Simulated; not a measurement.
# Re2Ga2Si2, PBE: a self-consistent calculation at fixed positions

Program: an electronic-structure code (development build), plane waves with its own PAW datasets. The cell is strained, with displaced atoms. It was generated, and needn't be a real material.

## Input

Lengths are in Å, energies in eV and positions fractional. Keys for the starting density, mixing and convergence are left out.

```yaml
crystal:
  lattice:
    - [3.362697, 0.058136, -0.052027]
    - [0.058136, 3.16758, -0.016307]
    - [-0.131182, -0.041118, 8.278461]
  atoms:
    - { symbol: Re, position: [0.782914, 0.678979, 0.741701], spin: 2, spin_axis: [-0.70603, -0.54797, 0.44861] }
    - { symbol: Re, position: [0.201942, 0.24494, 0.264825], spin: 2, spin_axis: [0.76772, -0.60837, -0.20123] }
    - { symbol: Ga, position: [0.228122, 0.300155, 0.902948] }
    - { symbol: Ga, position: [0.742423, 0.727521, 0.085579] }
    - { symbol: Si, position: [0.746359, 0.712738, 0.401072] }
    - { symbol: Si, position: [0.297614, 0.204441, 0.579831] }
kpoints:
  mp_grid: { grid: [5, 6, 2], shift: [0.5, 0.0, 0.5] }
magnetization:
  noncollinear: true
  spin_orbit: false
scf:
  occupations: { method: gaussian, width: 0.0245 }
hamiltonian:
  pseudopotentials: { kind: paw }
  xc: pbe
basis:
  ecutwfc: 420
```

## Result

- Free energy: -30574.0837 eV per cell, -5095.6806 eV per atom (its zero depends on the PAW datasets)
- Energy extrapolated to zero smearing: -30574.0837 eV per cell
- Valence electrons: 64
- k-points at the start of the run: 30
- Spin: spinor wavefunctions, with every site's spin moment under 0.01 μB

Electrons near each atom are the smooth valence density's integral over a sphere (radii in Å: Re 1.40, Ga 1.40, Si 1.40). The spheres may overlap, only waves up to 11 Å⁻¹ are summed, and the values aren't ionic charges.

| Atom | Electrons |
|---|---|
| Re 1 | 13.77 |
| Re 2 | 13.80 |
| Ga 3 | 12.53 |
| Ga 4 | 12.33 |
| Si 5 | 3.77 |
| Si 6 | 3.59 |

Long-wave Fourier components of the smooth valence density, as its integral over the cell times exp(-iG·r), in electrons:

| h k l | d, Å | Re | Im |
|---|---|---|---|
| 0 0 1 | 8.275 | 12.8 | 0.45 |
| 0 0 2 | 4.138 | -10.9 | 1.75 |
| 1 0 0 | 3.360 | 5.15 | 0.38 |
| 0 1 0 | 3.166 | -7.75 | -0.50 |
| 1 0 -1 | 3.147 | 6.14 | 0.81 |
| 1 0 1 | 3.080 | -4.61 | 0.78 |
| 0 1 -1 | 2.966 | 1.59 | 5.55 |
| 0 1 1 | 2.948 | -8.09 | -3.37 |
| 0 0 3 | 2.758 | 0.91 | -0.48 |
| 1 0 -2 | 2.649 | -19.5 | -1.13 |
| 1 0 2 | 2.570 | 12.6 | 2.58 |
| 0 1 -2 | 2.526 | -14.1 | 2.95 |
| 0 1 2 | 2.503 | 16.6 | 0.32 |
| 1 1 0 | 2.346 | -27.5 | -3.56 |

This state isn't known to be the ground state.
